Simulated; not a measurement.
# ErAg, PBE: a self-consistent calculation at fixed positions

Program: an electronic-structure code (development build), plane waves with its own PAW datasets. The system is an isolated atom, molecule or cluster in a periodic box.

## Input

Lengths are in Å, energies in eV and positions fractional. Keys for the starting density, mixing and convergence are left out.

```yaml
crystal:
  lattice:
    - [13.433586, 0.0, 0.0]
    - [0.0, 9.129771, 0.0]
    - [0.0, 0.0, 8.79888]
  atoms:
    - { symbol: Er, position: [0.08322, 0.184204, 0.540711] }
    - { symbol: Ag, position: [0.794161, 0.265768, 0.284212] }
kpoints:
  mp_grid: { grid: [1, 1, 1], shift: [0.0, 0.0, 0.0] }
magnetization:
  spin_polarized: false
scf:
  occupations: { method: fermi_dirac }
  lower_state_search: "off"
hamiltonian:
  pseudopotentials: { kind: paw }
  xc: pbe
basis:
  ecutwfc: 420
```

## Result

- Free energy: -19672.7257 eV per cell, -9836.3628 eV per atom (its zero depends on the PAW datasets)
- Energy extrapolated to zero smearing: -19672.3692 eV per cell
- Valence electrons: 41
- k-points at the start of the run: 1
- Spin: not polarised

Electrons near each atom are the smooth valence density's integral over a sphere (radii in Å: Er 1.40, Ag 1.40). The spheres may overlap, only waves up to 11 Å⁻¹ are summed, and the values aren't ionic charges.

| Atom | Electrons |
|---|---|
| Er 1 | 19.87 |
| Ag 2 | 17.82 |

Long-wave Fourier components of the smooth valence density, as its integral over the cell times exp(-iG·r), in electrons:

| h k l | d, Å | Re | Im |
|---|---|---|---|
| 1 0 0 | 13.434 | 23.5 | 7.41 |
| 0 1 0 | 9.130 | 6.45 | -36.9 |
| 0 0 1 | 8.799 | -23.6 | -12.5 |
| 1 1 0 | 7.551 | 14.3 | -26.4 |
| 1 -1 0 | 7.551 | -1.37 | 15.0 |
| 1 0 1 | 7.361 | 1.40 | 5.54 |
| 1 0 -1 | 7.361 | -36.9 | 6.39 |
| 2 0 0 | 6.717 | -4.96 | -7.72 |
| 0 1 1 | 6.335 | -19.4 | 24.5 |
| 0 1 -1 | 6.335 | 5.10 | 17.2 |
| 1 1 1 | 5.730 | -2.67 | 3.74 |
| 1 1 -1 | 5.730 | -0.04 | 35.4 |
| 1 -1 1 | 5.730 | -11.1 | 8.53 |
| 1 -1 -1 | 5.730 | -11.3 | -31.6 |

This state isn't known to be the ground state.
